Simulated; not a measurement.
# Cr2Cl4, PBEsol +U: a self-consistent calculation at fixed positions

Program: an electronic-structure code (development build), plane waves with its own PAW datasets. The cell is a known structure type with other elements put in, at an estimated volume. It was generated, and needn't be a real material.

## Input

Lengths are in Å, energies in eV and positions fractional. Keys for the starting density, mixing and convergence are left out.

```yaml
crystal:
  lattice:
    - [5.91816333, 0.0, 0.0]
    - [0.0, 5.91816333, 0.0]
    - [0.0, 0.0, 3.89031459]
  atoms:
    - { symbol: Cr, position: [0.0, 0.0, 0.0], spin: 4.0 }
    - { symbol: Cr, position: [0.5, 0.5, 0.5], spin: 4.0 }
    - { symbol: Cl, position: [0.304, 0.304, 0.0] }
    - { symbol: Cl, position: [0.696, 0.696, 0.0] }
    - { symbol: Cl, position: [0.804, 0.196, 0.5] }
    - { symbol: Cl, position: [0.196, 0.804, 0.5] }
kpoints:
  mp_grid: { grid: [3, 3, 5], shift: [0.5, 0.5, 0.0] }
magnetization:
  spin_polarized: true
scf:
  occupations: { method: gaussian, width: 0.0142 }
hamiltonian:
  pseudopotentials: { kind: paw }
  xc: pbesol
  hubbard:
    projectors: all-electron-ortho-atomic
    sites: [{ species: Cr, l: d, u_eff: 4.74 }]
basis:
  ecutwfc: 420
```

## Result

- Free energy: -10943.2033 eV per cell, -1823.8672 eV per atom (its zero depends on the PAW datasets)
- Energy extrapolated to zero smearing: -10943.2033 eV per cell
- Valence electrons: 56
- k-points at the start of the run: 9
- Spin: collinear
- Total spin moment of the cell: about 8.0 μB

Electrons near each atom are the smooth valence density's integral over a sphere (radii in Å: Cr 1.40, Cl 1.28). The spheres may overlap, only waves up to 11 Å⁻¹ are summed, and the values aren't ionic charges. The spin moments are the program's own, from other spheres that don't overlap.

| Atom | Electrons | Spin moment, μB |
|---|---|---|
| Cr 1 | 12.83 | 3.60 |
| Cr 2 | 12.83 | 3.60 |
| Cl 3 | 6.24 | -0.04 |
| Cl 4 | 6.24 | -0.04 |
| Cl 5 | 6.24 | -0.04 |
| Cl 6 | 6.24 | -0.04 |

Long-wave Fourier components of the smooth valence density, as the integral over the cell of the density times exp(-iG·r), in electrons:

| h k l | d, Å | Re | Im |
|---|---|---|---|
| 1 1 0 | 4.185 | 24.0 | 0.00 |
| 1 -1 0 | 4.185 | 24.0 | 0.00 |
| 0 1 1 | 3.251 | 14.3 | 0.00 |
| 0 1 -1 | 3.251 | 14.3 | 0.00 |
| 1 0 1 | 3.251 | 14.3 | 0.00 |
| 1 0 -1 | 3.251 | 14.3 | 0.00 |
| 0 2 0 | 2.959 | 7.88 | 0.00 |
| 2 0 0 | 2.959 | 7.88 | 0.00 |
| 1 1 1 | 2.849 | -11.6 | 0.00 |
| 1 1 -1 | 2.849 | -11.6 | 0.00 |
| 1 -1 1 | 2.849 | 11.6 | 0.00 |
| 1 -1 -1 | 2.849 | 11.6 | 0.00 |
| 1 2 0 | 2.647 | 6.69 | 0.00 |
| 1 -2 0 | 2.647 | -6.69 | 0.00 |

This state isn't known to be the ground state.
